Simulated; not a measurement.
# Si4Gd2Pt4, PBE +U: a self-consistent calculation at fixed positions

Program: an electronic-structure code (development build), plane waves with its own PAW datasets. The cell is a known structure type with other elements put in, at an estimated volume. It was generated, and needn't be a real material.

## Input

Lengths are in Å, energies in eV and positions fractional. Keys for the starting density, mixing and convergence are left out.

```yaml
crystal:
  lattice:
    - [4.2092681, 4.2092681, 0.0]
    - [-4.2092681, 4.2092681, 0.0]
    - [2.10463355, 2.10463355, -4.85176739]
  atoms:
    - { symbol: Si, position: [0.375, 0.0, 0.25] }
    - { symbol: Si, position: [0.875, 0.5, 0.25] }
    - { symbol: Si, position: [0.125, 0.5, 0.75] }
    - { symbol: Si, position: [0.625, 0.0, 0.75] }
    - { symbol: Gd, position: [0.0, 0.0, 0.0] }
    - { symbol: Gd, position: [0.5, 0.5, 0.0] }
    - { symbol: Pt, position: [0.0, 0.75, 0.5] }
    - { symbol: Pt, position: [0.5, 0.25, 0.5] }
    - { symbol: Pt, position: [0.0, 0.25, 0.5] }
    - { symbol: Pt, position: [0.5, 0.75, 0.5] }
kpoints:
  mp_grid: { grid: [4, 3, 4], shift: [0.0, 0.0, 0.0] }
magnetization:
  spin_polarized: true
scf:
  occupations: { method: fermi_dirac }
hamiltonian:
  pseudopotentials: { kind: paw }
  xc: pbe
  hubbard:
    projectors: all-electron-ortho-atomic
    sites: [{ species: Gd, l: f, u_eff: 6.19 }]
basis:
  ecutwfc: 420
```

## Result

- Free energy: -71309.5120 eV per cell, -7130.9512 eV per atom (its zero depends on the PAW datasets)
- Energy extrapolated to zero smearing: -71309.4298 eV per cell
- Valence electrons: 124
- k-points at the start of the run: 26 (the crystal's symmetry wasn't imposed)
- Spin: collinear
- Total spin moment of the cell: about 0.0 μB

Electrons near each atom are the smooth valence density's integral over a sphere (radii in Å: Si 1.40, Gd 1.40, Pt 1.40). The spheres may overlap, only waves up to 11 Å⁻¹ are summed, and the values aren't ionic charges. The spin moments are the program's own, from other spheres that don't overlap.

| Atom | Electrons | Spin moment, μB |
|---|---|---|
| Si 1 | 3.87 | 0.00 |
| Si 2 | 3.87 | 0.00 |
| Si 3 | 3.87 | 0.00 |
| Si 4 | 3.87 | 0.00 |
| Gd 5 | 15.67 | -7.10 |
| Gd 6 | 15.67 | 7.10 |
| Pt 7 | 17.29 | 0.00 |
| Pt 8 | 17.29 | 0.00 |
| Pt 9 | 17.29 | 0.00 |
| Pt 10 | 17.29 | 0.00 |

Long-wave Fourier components of the smooth valence density, as its integral over the cell times exp(-iG·r), in electrons:

| h k l | d, Å | Re | Im |
|---|---|---|---|
| 0 0 1 | 4.852 | -30.4 | 0.00 |
| 1 1 0 | 3.862 | 19.7 | 0.00 |
| 1 -1 0 | 3.862 | 19.7 | 0.00 |
| 1 1 1 | 3.862 | 19.7 | 0.00 |
| 1 -1 1 | 3.862 | 19.7 | 0.00 |
| 0 2 0 | 2.976 | -18.5 | 0.00 |
| 2 0 1 | 2.976 | -18.5 | 0.00 |
| 1 1 -1 | 2.565 | 19.4 | 0.00 |
| 1 -1 -1 | 2.565 | 19.4 | 0.00 |
| 1 1 2 | 2.565 | 19.4 | 0.00 |
| 1 -1 2 | 2.565 | 19.4 | 0.00 |
| 2 0 0 | 2.537 | 53.8 | 0.00 |
| 0 2 1 | 2.537 | 53.8 | 0.00 |
| 0 2 -1 | 2.537 | 53.8 | 0.00 |

This state isn't known to be the ground state.
